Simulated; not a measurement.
# Si2Os2Nd, a composed functional: a self-consistent calculation at fixed positions

Program: an electronic-structure code (development build), plane waves with its own PAW datasets. The cell matches entry 1538246 of the Crystallography Open Database, at 0.992 times its volume per atom.

## Input

Lengths are in Å, energies in eV and positions fractional. Keys for the starting density, mixing and convergence are left out.

```yaml
crystal:
  lattice:
    - [0.0, 4.15174, 0.0]
    - [4.15174, 0.0, 0.0]
    - [2.07587, 2.07587, -4.92525]
  atoms:
    - { symbol: Si, position: [0.375, 0.375, 0.25] }
    - { symbol: Si, position: [0.625, 0.625, 0.75] }
    - { symbol: Os, position: [0.75, 0.25, 0.5] }
    - { symbol: Os, position: [0.25, 0.75, 0.5] }
    - { symbol: Nd, position: [0.0, 0.0, 0.0] }
kpoints:
  mp_grid: { grid: [5, 5, 4], shift: [0.5, 0.5, 0.5] }
magnetization:
  spin_polarized: false
scf:
  occupations: { method: gaussian, width: 0.0486 }
  lower_state_search: "off"
hamiltonian:
  pseudopotentials: { kind: paw }
  xc: { exchange: { rpbe: 0.56, rpw86: 0.44 }, correlation: pbe }
basis:
  ecutwfc: 420
```

## Result

- Free energy: -31500.3865 eV per cell, -6300.0773 eV per atom (its zero depends on the PAW datasets)
- Energy extrapolated to zero smearing: -31500.3772 eV per cell
- Valence electrons: 54
- k-points at the start of the run: 30
- Spin: not polarised

Electrons near each atom are the smooth valence density's integral over a sphere (radii in Å: Si 1.40, Os 1.40, Nd 1.40). The spheres may overlap, only waves up to 11 Å⁻¹ are summed, and the values aren't ionic charges.

| Atom | Electrons |
|---|---|
| Si 1 | 4.07 |
| Si 2 | 4.07 |
| Os 3 | 15.08 |
| Os 4 | 15.08 |
| Nd 5 | 11.55 |

Long-wave Fourier components of the smooth valence density, as its integral over the cell times exp(-iG·r), in electrons:

| h k l | d, Å | Re | Im |
|---|---|---|---|
| 0 0 1 | 4.925 | -15.5 | 0.00 |
| 0 1 0 | 3.826 | 5.87 | 0.00 |
| 0 1 1 | 3.826 | 5.87 | 0.00 |
| 1 0 0 | 3.826 | 5.87 | 0.00 |
| 1 0 1 | 3.826 | 5.87 | 0.00 |
| 1 1 1 | 2.936 | -9.43 | 0.00 |
| 1 -1 0 | 2.936 | -9.43 | 0.00 |
| 0 1 2 | 2.575 | 6.14 | 0.00 |
| 0 1 -1 | 2.575 | 6.14 | 0.00 |
| 1 0 2 | 2.575 | 6.14 | 0.00 |
| 1 0 -1 | 2.575 | 6.14 | 0.00 |
| 1 1 0 | 2.522 | 19.7 | 0.00 |
| 1 1 2 | 2.522 | 19.7 | 0.00 |
| 1 -1 1 | 2.522 | 19.7 | 0.00 |

This state isn't known to be the ground state.
